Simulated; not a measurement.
# Tm2Ga4, PBE: a self-consistent calculation at fixed positions

Program: an electronic-structure code (development build), plane waves with its own PAW datasets. The cell is strained, with displaced atoms. It was generated, and needn't be a real material.

## Input

Lengths are in Å, energies in eV and positions fractional. Keys for the starting density, mixing and convergence are left out.

```yaml
crystal:
  lattice:
    - [-2.149692, 3.447768, 4.064323]
    - [4.217623, -0.020977, -0.02468]
    - [2.115335, 3.454189, -4.087686]
  atoms:
    - { symbol: Tm, position: [0.791683, 0.534782, 0.696498] }
    - { symbol: Tm, position: [0.167296, 0.396562, 0.350328] }
    - { symbol: Ga, position: [0.167187, 0.140708, 0.864687] }
    - { symbol: Ga, position: [0.638833, 0.195687, 0.317917] }
    - { symbol: Ga, position: [0.814607, 0.890856, 0.121405] }
    - { symbol: Ga, position: [0.406474, 0.839681, 0.720551] }
kpoints:
  mp_grid: { grid: [4, 5, 4], shift: [0.0, 0.5, 0.5] }
magnetization:
  spin_polarized: false
scf:
  occupations: { method: fermi_dirac }
  lower_state_search: "off"
hamiltonian:
  pseudopotentials: { kind: paw }
  xc: pbe
basis:
  ecutwfc: 420
```

## Result

- Free energy: -40957.3858 eV per cell, -6826.2310 eV per atom (its zero depends on the PAW datasets)
- Energy extrapolated to zero smearing: -40957.0172 eV per cell
- Valence electrons: 98
- k-points at the start of the run: 40
- Spin: not polarised

Electrons near each atom are the smooth valence density's integral over a sphere (radii in Å: Tm 1.40, Ga 1.40). The spheres may overlap, only waves up to 11 Å⁻¹ are summed, and the values aren't ionic charges.

| Atom | Electrons |
|---|---|
| Tm 1 | 20.97 |
| Tm 2 | 20.99 |
| Ga 3 | 12.17 |
| Ga 4 | 12.18 |
| Ga 5 | 12.25 |
| Ga 6 | 12.13 |

Long-wave Fourier components of the smooth valence density, as the integral over the cell of the density times exp(-iG·r), in electrons:

| h k l | d, Å | Re | Im |
|---|---|---|---|
| 0 0 1 | 5.278 | -9.40 | 4.26 |
| 1 0 0 | 5.243 | 8.44 | 4.96 |
| 1 0 -1 | 4.063 | 6.79 | 6.49 |
| 1 -1 -1 | 3.761 | -10.3 | 0.22 |
| 0 1 0 | 3.725 | -8.10 | -9.32 |
| 1 -1 0 | 3.615 | 1.74 | 3.44 |
| 0 1 1 | 3.583 | 2.42 | 3.58 |
| 1 0 1 | 3.451 | 0.98 | -1.90 |
| 2 -1 -1 | 2.709 | -31.3 | -5.97 |
| 1 -1 -2 | 2.705 | 26.0 | 6.39 |
| 0 1 -1 | 2.692 | 34.0 | 8.50 |
| 1 1 0 | 2.670 | -21.1 | -8.23 |
| 0 0 2 | 2.639 | -30.0 | 8.00 |
| 2 0 0 | 2.621 | -28.1 | -6.88 |

This state isn't known to be the ground state. Spin polarisation was switched off, and a magnetic state may lie much lower.
